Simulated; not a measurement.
# Tm2O8Cr2, PBE: a self-consistent calculation at fixed positions

Program: an electronic-structure code (development build), plane waves with its own PAW datasets. The cell matches entry 1532139 of the Crystallography Open Database, at 0.979 times its volume per atom.

## Input

Lengths are in Å, energies in eV and positions fractional. Keys for the starting density, mixing and convergence are left out.

```yaml
crystal:
  lattice:
    - [-3.491523, 3.491523, 3.068985]
    - [3.491523, -3.491523, 3.068985]
    - [3.491523, 3.491523, -3.068985]
  atoms:
    - { symbol: Tm, position: [0.875, 0.125, 0.75] }
    - { symbol: Tm, position: [0.125, 0.875, 0.25] }
    - { symbol: O, position: [0.634, 0.197, 0.437] }
    - { symbol: O, position: [0.197, 0.26, 0.563] }
    - { symbol: O, position: [0.26, 0.197, 0.063] }
    - { symbol: O, position: [0.197, 0.634, 0.937] }
    - { symbol: O, position: [0.366, 0.803, 0.563] }
    - { symbol: O, position: [0.803, 0.366, 0.063] }
    - { symbol: O, position: [0.74, 0.803, 0.937] }
    - { symbol: O, position: [0.803, 0.74, 0.437] }
    - { symbol: Cr, position: [0.625, 0.375, 0.25] }
    - { symbol: Cr, position: [0.375, 0.625, 0.75] }
kpoints:
  mp_grid: { grid: [4, 4, 4], shift: [0.0, 0.0, 0.0] }
magnetization:
  spin_polarized: false
scf:
  occupations: { method: fermi_dirac }
  lower_state_search: "off"
hamiltonian:
  pseudopotentials: { kind: paw }
  xc: pbe
basis:
  ecutwfc: 420
```

## Result

- Free energy: -37127.3008 eV per cell, -3093.9417 eV per atom (its zero depends on the PAW datasets)
- Energy extrapolated to zero smearing: -37126.8871 eV per cell
- Valence electrons: 122
- k-points at the start of the run: 13
- Spin: not polarised

Electrons near each atom are the smooth valence density's integral over a sphere (radii in Å: Tm 1.40, O 0.95, Cr 1.40). The spheres may overlap, only waves up to 11 Å⁻¹ are summed, and the values aren't ionic charges.

| Atom | Electrons |
|---|---|
| Tm 1 | 21.08 |
| Tm 2 | 21.08 |
| O 3 | 5.72 |
| O 4 | 5.72 |
| O 5 | 5.72 |
| O 6 | 5.72 |
| O 7 | 5.72 |
| O 8 | 5.72 |
| O 9 | 5.72 |
| O 10 | 5.72 |
| Cr 11 | 16.04 |
| Cr 12 | 16.04 |

Long-wave Fourier components of the smooth valence density, as its integral over the cell times exp(-iG·r), in electrons:

| h k l | d, Å | Re | Im |
|---|---|---|---|
| 0 1 0 | 4.610 | 10.0 | 0.00 |
| 0 1 -1 | 4.610 | -10.0 | 0.00 |
| 1 0 0 | 4.610 | 10.0 | 0.00 |
| 1 0 -1 | 4.610 | 10.0 | 0.00 |
| 1 -1 1 | 3.491 | -59.8 | 0.00 |
| 1 -1 -1 | 3.491 | 59.8 | 0.00 |
| 0 1 1 | 2.783 | -1.14 | 0.00 |
| 0 1 -2 | 2.783 | 1.14 | 0.00 |
| 1 0 1 | 2.783 | 1.14 | 0.00 |
| 1 0 -2 | 2.783 | 1.14 | 0.00 |
| 1 -2 0 | 2.783 | 1.14 | 0.00 |
| 1 -2 1 | 2.783 | 1.14 | 0.00 |
| 2 -1 0 | 2.783 | 1.14 | 0.00 |
| 2 -1 -1 | 2.783 | -1.14 | 0.00 |

This state isn't known to be the ground state.
